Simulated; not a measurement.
# Si2Co2Tb, PBE: a self-consistent calculation at fixed positions

Program: an electronic-structure code (development build), plane waves with its own PAW datasets. The cell matches entry 1521866 of the Crystallography Open Database, at 1.006 times its volume per atom.

## Input

Lengths are in Å, energies in eV and positions fractional. Keys for the starting density, mixing and convergence are left out.

```yaml
crystal:
  lattice:
    - [-1.95222614, 1.95222614, 4.89359355]
    - [1.95222614, -1.95222614, 4.89359355]
    - [1.95222614, 1.95222614, -4.89359355]
  atoms:
    - { symbol: Si, position: [0.38, 0.38, 0.0] }
    - { symbol: Si, position: [0.62, 0.62, 0.0] }
    - { symbol: Co, position: [0.75, 0.25, 0.5], spin: 3.0 }
    - { symbol: Co, position: [0.25, 0.75, 0.5], spin: 3.0 }
    - { symbol: Tb, position: [0.0, 0.0, 0.0], spin: 6.0 }
kpoints:
  mp_grid: { grid: [5, 5, 6], shift: [0.5, 0.5, 0.0] }
magnetization:
  spin_polarized: true
scf:
  occupations: { method: gaussian, width: 0.011 }
hamiltonian:
  pseudopotentials: { kind: paw }
  xc: pbe
basis:
  ecutwfc: 420
```

## Result

- Free energy: -21471.5244 eV per cell, -4294.3049 eV per atom (its zero depends on the PAW datasets)
- Energy extrapolated to zero smearing: -21471.5243 eV per cell
- Valence electrons: 61
- k-points at the start of the run: 76 (the crystal's symmetry wasn't imposed)
- Spin: collinear
- Total spin moment of the cell: about 6.0 μB

Electrons near each atom are the smooth valence density's integral over a sphere (radii in Å: Si 1.40, Co 1.39, Tb 1.40). The spheres may overlap, only waves up to 11 Å⁻¹ are summed, and the values aren't ionic charges. The spin moments are the program's own, from other spheres that don't overlap.

| Atom | Electrons | Spin moment, μB |
|---|---|---|
| Si 1 | 3.82 | -0.01 |
| Si 2 | 3.82 | -0.01 |
| Co 3 | 16.99 | 0.05 |
| Co 4 | 16.99 | 0.05 |
| Tb 5 | 16.84 | 5.92 |

Long-wave Fourier components of the smooth valence density, as its integral over the cell times exp(-iG·r), in electrons:

| h k l | d, Å | Re | Im |
|---|---|---|---|
| 1 1 -1 | 4.894 | -14.5 | 0.00 |
| 0 1 0 | 3.627 | 10.7 | 0.00 |
| 0 1 -1 | 3.627 | 10.7 | 0.00 |
| 1 0 0 | 3.627 | 10.7 | 0.00 |
| 1 0 -1 | 3.627 | 10.7 | 0.00 |
| 0 0 1 | 2.761 | -11.7 | 0.00 |
| 1 -1 0 | 2.761 | -11.7 | 0.00 |
| 2 1 -2 | 2.503 | 10.5 | 0.00 |
| 1 2 -2 | 2.503 | 10.5 | 0.00 |
| 1 2 -1 | 2.503 | 10.5 | 0.00 |
| 2 1 -1 | 2.503 | 10.5 | 0.00 |
| 2 2 -2 | 2.447 | 30.8 | 0.00 |
| 0 2 -1 | 2.405 | 31.5 | 0.00 |
| 1 1 0 | 2.405 | 31.5 | 0.00 |

This state isn't known to be the ground state. An open f shell has many self-consistent states, and a run often ends in a higher one.
